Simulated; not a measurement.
# Ga2Na2Ti2O, PBE +U: a self-consistent calculation at fixed positions

Program: an electronic-structure code (development build), plane waves with its own PAW datasets. The cell is a known structure type with other elements put in, at an estimated volume. It was generated, and needn't be a real material.

## Input

Lengths are in Å, energies in eV and positions fractional. Keys for the starting density, mixing and convergence are left out.

```yaml
crystal:
  lattice:
    - [0.0, 3.941823, 0.0]
    - [3.941823, 0.0, 0.0]
    - [1.970912, 1.970912, -7.858741]
  atoms:
    - { symbol: Ga, position: [0.12149, 0.12149, 0.75702] }
    - { symbol: Ga, position: [0.87851, 0.87851, 0.24298] }
    - { symbol: Na, position: [0.3188, 0.3188, 0.3624] }
    - { symbol: Na, position: [0.6812, 0.6812, 0.6376] }
    - { symbol: Ti, position: [0.5, 0.0, 0.0] }
    - { symbol: Ti, position: [0.0, 0.5, 0.0] }
    - { symbol: O, position: [0.5, 0.5, 0.0] }
kpoints:
  mp_grid: { grid: [5, 5, 3], shift: [0.0, 0.0, 0.0] }
magnetization:
  spin_polarized: false
scf:
  occupations: { method: fermi_dirac }
  lower_state_search: "off"
hamiltonian:
  pseudopotentials: { kind: paw }
  xc: pbe
  hubbard:
    projectors: atomic
    sites: [{ species: Ti, l: d, u: 4.28, j: 0.46 }]
basis:
  ecutwfc: 420
```

## Result

- Free energy: -16099.6924 eV per cell, -2299.9561 eV per atom (its zero depends on the PAW datasets)
- Energy extrapolated to zero smearing: -16099.6527 eV per cell
- Valence electrons: 74
- k-points at the start of the run: 24
- Spin: not polarised

Electrons near each atom are the smooth valence density's integral over a sphere (radii in Å: Ga 1.40, Na 1.40, Ti 1.40, O 0.95). The spheres may overlap, only waves up to 11 Å⁻¹ are summed, and the values aren't ionic charges.

| Atom | Electrons |
|---|---|
| Ga 1 | 12.09 |
| Ga 2 | 12.09 |
| Na 3 | 8.35 |
| Na 4 | 8.35 |
| Ti 5 | 11.37 |
| Ti 6 | 11.37 |
| O 7 | 5.84 |

Eigenvalues of the Hubbard occupation matrices (for one spin):

- Ti 5 3d: 0.20 0.20 0.46 0.51 0.63
- Ti 6 3d: 0.20 0.20 0.46 0.51 0.63

Long-wave Fourier components of the smooth valence density, as its integral over the cell times exp(-iG·r), in electrons:

| h k l | d, Å | Re | Im |
|---|---|---|---|
| 0 0 1 | 7.859 | 17.8 | 0.00 |
| 0 0 2 | 3.929 | -0.51 | 0.00 |
| 0 1 0 | 3.823 | 3.85 | 0.00 |
| 0 1 1 | 3.823 | 3.86 | 0.00 |
| 1 0 0 | 3.823 | 3.85 | 0.00 |
| 1 0 1 | 3.823 | 3.86 | 0.00 |
| 0 1 -1 | 3.150 | -3.71 | 0.00 |
| 1 0 -1 | 3.150 | -3.71 | 0.00 |
| 0 1 2 | 3.150 | -3.71 | 0.00 |
| 1 0 2 | 3.150 | -3.71 | 0.00 |
| 1 -1 0 | 2.787 | 20.8 | 0.00 |
| 1 1 1 | 2.787 | 20.8 | 0.00 |
| 1 1 0 | 2.627 | -16.2 | 0.00 |
| 1 1 2 | 2.627 | -16.2 | 0.00 |

This state isn't known to be the ground state.
